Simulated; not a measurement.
# Nb4Ag4Si4, PBE: a self-consistent calculation at fixed positions

Program: an electronic-structure code (development build), plane waves with its own PAW datasets. The cell is a known structure type with other elements put in, then strained and with its atoms displaced. It was generated, and needn't be a real material.

## Input

Lengths are in Å, energies in eV and positions fractional. Keys for the starting density, mixing and convergence are left out.

```yaml
crystal:
  lattice:
    - [6.838778, 0.177867, -0.045379]
    - [0.105899, 3.96301, 0.029373]
    - [-0.052068, 0.056607, 7.565456]
  atoms:
    - { symbol: Nb, position: [0.020722, 0.247911, 0.179099] }
    - { symbol: Nb, position: [0.45023, 0.774643, 0.661611] }
    - { symbol: Nb, position: [0.540243, 0.238516, 0.311734] }
    - { symbol: Nb, position: [0.974326, 0.775924, 0.839522] }
    - { symbol: Ag, position: [0.157474, 0.287655, 0.575661] }
    - { symbol: Ag, position: [0.33196, 0.758138, 0.060549] }
    - { symbol: Ag, position: [0.638586, 0.242349, 0.948987] }
    - { symbol: Ag, position: [0.863494, 0.799652, 0.429371] }
    - { symbol: Si, position: [0.762126, 0.268078, 0.618716] }
    - { symbol: Si, position: [0.72637, 0.734558, 0.120081] }
    - { symbol: Si, position: [0.288, 0.242769, 0.852032] }
    - { symbol: Si, position: [0.232685, 0.756485, 0.371694] }
kpoints:
  mp_grid: { grid: [3, 5, 3], shift: [0.0, 0.5, 0.0] }
magnetization:
  spin_polarized: false
scf:
  occupations: { method: fermi_dirac }
  lower_state_search: "off"
hamiltonian:
  pseudopotentials: { kind: paw }
  xc: pbe
basis:
  ecutwfc: 420
```

## Result

- Free energy: -51114.3162 eV per cell, -4259.5263 eV per atom (its zero depends on the PAW datasets)
- Energy extrapolated to zero smearing: -51114.2093 eV per cell
- Valence electrons: 144
- k-points at the start of the run: 23
- Spin: not polarised

Electrons near each atom are the smooth valence density's integral over a sphere (radii in Å: Nb 1.40, Ag 1.40, Si 1.40). The spheres may overlap, only waves up to 11 Å⁻¹ are summed, and the values aren't ionic charges.

| Atom | Electrons |
|---|---|
| Nb 1 | 11.13 |
| Nb 2 | 11.23 |
| Nb 3 | 11.16 |
| Nb 4 | 11.09 |
| Ag 5 | 18.46 |
| Ag 6 | 18.37 |
| Ag 7 | 18.42 |
| Ag 8 | 18.39 |
| Si 9 | 3.42 |
| Si 10 | 3.67 |
| Si 11 | 3.79 |
| Si 12 | 3.62 |

Long-wave Fourier components of the smooth valence density, as its integral over the cell times exp(-iG·r), in electrons:

| h k l | d, Å | Re | Im |
|---|---|---|---|
| 0 0 1 | 7.564 | 1.86 | -1.79 |
| 1 0 0 | 6.831 | 1.19 | -3.46 |
| 1 0 -1 | 5.106 | -22.4 | 1.71 |
| 1 0 1 | 5.035 | -12.4 | 0.05 |
| 0 1 0 | 3.959 | 5.87 | -0.46 |
| 0 0 2 | 3.782 | 20.8 | -2.56 |
| 0 1 1 | 3.530 | -1.46 | -2.25 |
| 1 1 0 | 3.506 | 3.46 | 8.93 |
| 0 1 -1 | 3.485 | 1.83 | 1.52 |
| 2 0 0 | 3.416 | 5.12 | 0.64 |
| 1 -1 0 | 3.349 | -3.57 | 1.73 |
| 1 0 -2 | 3.329 | 29.9 | -2.26 |
| 1 0 2 | 3.289 | -32.4 | 2.41 |
| 1 1 1 | 3.189 | 33.0 | -5.93 |

This state isn't known to be the ground state.
